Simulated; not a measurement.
# CuO2Ca2Cl2, r2SCAN: a self-consistent calculation at fixed positions

Program: an electronic-structure code (development build), plane waves with its own PAW datasets. The cell is strained, with displaced atoms. It was generated, and needn't be a real material.

## Input

Lengths are in Å, energies in eV and positions fractional. Keys for the starting density, mixing and convergence are left out.

```yaml
crystal:
  lattice:
    - [-0.023309, 3.904039, 0.041946]
    - [3.975532, -0.023309, 0.007445]
    - [1.961692, 1.859126, -7.627152]
  atoms:
    - { symbol: Cu, position: [0.03519, 0.01588, 0.981322], spin: 1.0 }
    - { symbol: O, position: [0.511602, 0.999657, 0.006619] }
    - { symbol: O, position: [0.001051, 0.503858, 0.994274] }
    - { symbol: Ca, position: [0.439923, 0.432032, 0.178142] }
    - { symbol: Ca, position: [0.593978, 0.601462, 0.823689] }
    - { symbol: Cl, position: [0.147943, 0.194734, 0.636869] }
    - { symbol: Cl, position: [0.847604, 0.850647, 0.37694] }
kpoints:
  mp_grid: { grid: [5, 5, 3], shift: [0.5, 0.5, 0.0] }
magnetization:
  spin_polarized: true
scf:
  occupations: { method: gaussian, width: 0.0601 }
hamiltonian:
  pseudopotentials: { kind: paw }
  xc: r2scan
basis:
  ecutwfc: 500
```

## Result

- Free energy: -13588.9591 eV per cell, -1941.2799 eV per atom (its zero depends on the PAW datasets)
- Energy extrapolated to zero smearing: -13588.9569 eV per cell
- Valence electrons: 65
- k-points at the start of the run: 38
- Spin: collinear
- Total spin moment of the cell: about 0.3 μB

Electrons near each atom are the smooth valence density's integral over a sphere (radii in Å: Cu 1.40, O 0.95, Ca 1.40, Cl 1.28). The spheres may overlap, only waves up to 11 Å⁻¹ are summed, and the values aren't ionic charges. The spin moments are the program's own, from other spheres that don't overlap.

| Atom | Electrons | Spin moment, μB |
|---|---|---|
| Cu 1 | 19.03 | 0.19 |
| O 2 | 5.74 | 0.03 |
| O 3 | 5.75 | 0.02 |
| Ca 4 | 8.51 | 0.00 |
| Ca 5 | 8.51 | 0.00 |
| Cl 6 | 6.23 | 0.01 |
| Cl 7 | 6.21 | 0.01 |

Long-wave Fourier components of the smooth valence density, as the integral over the cell of the density times exp(-iG·r), in electrons:

| h k l | d, Å | Re | Im |
|---|---|---|---|
| 0 0 1 | 7.651 | 28.6 | 2.40 |
| 0 1 0 | 3.851 | 8.73 | -0.84 |
| 0 1 1 | 3.844 | 7.73 | 0.66 |
| 0 0 2 | 3.825 | 17.0 | 3.79 |
| 1 0 0 | 3.802 | 9.22 | -1.78 |
| 1 0 1 | 3.763 | 6.87 | 0.24 |
| 0 1 -1 | 3.141 | 7.89 | -2.03 |
| 1 0 -1 | 3.132 | 6.65 | -5.42 |
| 0 1 2 | 3.129 | 9.20 | 2.81 |
| 1 0 2 | 3.068 | 10.3 | 1.46 |
| 1 -1 0 | 2.802 | 22.0 | -0.50 |
| 1 1 1 | 2.769 | 21.1 | -5.63 |
| 1 -1 -1 | 2.642 | 6.64 | -3.65 |
| 1 -1 1 | 2.620 | 5.06 | -0.31 |

This state isn't known to be the ground state.
